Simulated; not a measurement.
# In2Zn2S4, r2SCAN: a self-consistent calculation at fixed positions

Program: an electronic-structure code (development build), plane waves with its own PAW datasets. The cell is a known structure type with other elements put in, at an estimated volume. It was generated, and needn't be a real material.

## Input

Lengths are in Å, energies in eV and positions fractional. Keys for the starting density, mixing and convergence are left out.

```yaml
crystal:
  lattice:
    - [0.0, 5.696515, 0.0]
    - [5.696515, 0.0, 0.0]
    - [2.848258, 2.848258, -5.457991]
  atoms:
    - { symbol: In, position: [0.5, 0.5, 0.0] }
    - { symbol: In, position: [0.25, 0.75, 0.5] }
    - { symbol: Zn, position: [0.0, 0.0, 0.0] }
    - { symbol: Zn, position: [0.75, 0.25, 0.5] }
    - { symbol: S, position: [0.375, 0.375, 0.75] }
    - { symbol: S, position: [0.625, 0.125, 0.25] }
    - { symbol: S, position: [0.875, 0.875, 0.75] }
    - { symbol: S, position: [0.125, 0.625, 0.25] }
kpoints:
  mp_grid: { grid: [4, 4, 4], shift: [0.0, 0.0, 0.0] }
magnetization:
  spin_polarized: false
scf:
  occupations: { method: fermi_dirac, width: 0.0341 }
  lower_state_search: "off"
hamiltonian:
  pseudopotentials: { kind: paw }
  xc: r2scan
basis:
  ecutwfc: 500
```

## Result

- Free energy: -21501.3583 eV per cell, -2687.6698 eV per atom (its zero depends on the PAW datasets)
- Energy extrapolated to zero smearing: -21501.3520 eV per cell
- Valence electrons: 74
- k-points at the start of the run: 13
- Spin: not polarised

Electrons near each atom are the smooth valence density's integral over a sphere (radii in Å: In 1.40, Zn 1.40, S 1.32). The spheres may overlap, only waves up to 11 Å⁻¹ are summed, and the values aren't ionic charges.

| Atom | Electrons |
|---|---|
| In 1 | 11.64 |
| In 2 | 11.64 |
| Zn 3 | 11.21 |
| Zn 4 | 11.21 |
| S 5 | 5.48 |
| S 6 | 5.48 |
| S 7 | 5.48 |
| S 8 | 5.48 |

Long-wave Fourier components of the smooth valence density, as its integral over the cell times exp(-iG·r), in electrons:

| h k l | d, Å | Re | Im |
|---|---|---|---|
| 0 1 0 | 5.050 | -0.03 | 0.03 |
| 0 1 1 | 5.050 | -0.03 | -0.03 |
| 1 0 0 | 5.050 | -0.03 | -0.03 |
| 1 0 1 | 5.050 | -0.03 | 0.03 |
| 1 1 0 | 3.241 | 33.5 | 12.0 |
| 1 1 2 | 3.241 | 33.5 | -12.0 |
| 1 -1 1 | 3.241 | 33.5 | 12.0 |
| 1 -1 -1 | 3.241 | 33.5 | -12.0 |
| 0 1 2 | 3.067 | 0.83 | -0.83 |
| 0 1 -1 | 3.067 | 0.83 | 0.83 |
| 1 0 2 | 3.067 | 0.83 | 0.83 |
| 1 0 -1 | 3.067 | 0.83 | -0.83 |
| 0 2 1 | 2.848 | 21.2 | 0.00 |
| 2 0 1 | 2.848 | 21.2 | 0.00 |

This state isn't known to be the ground state.
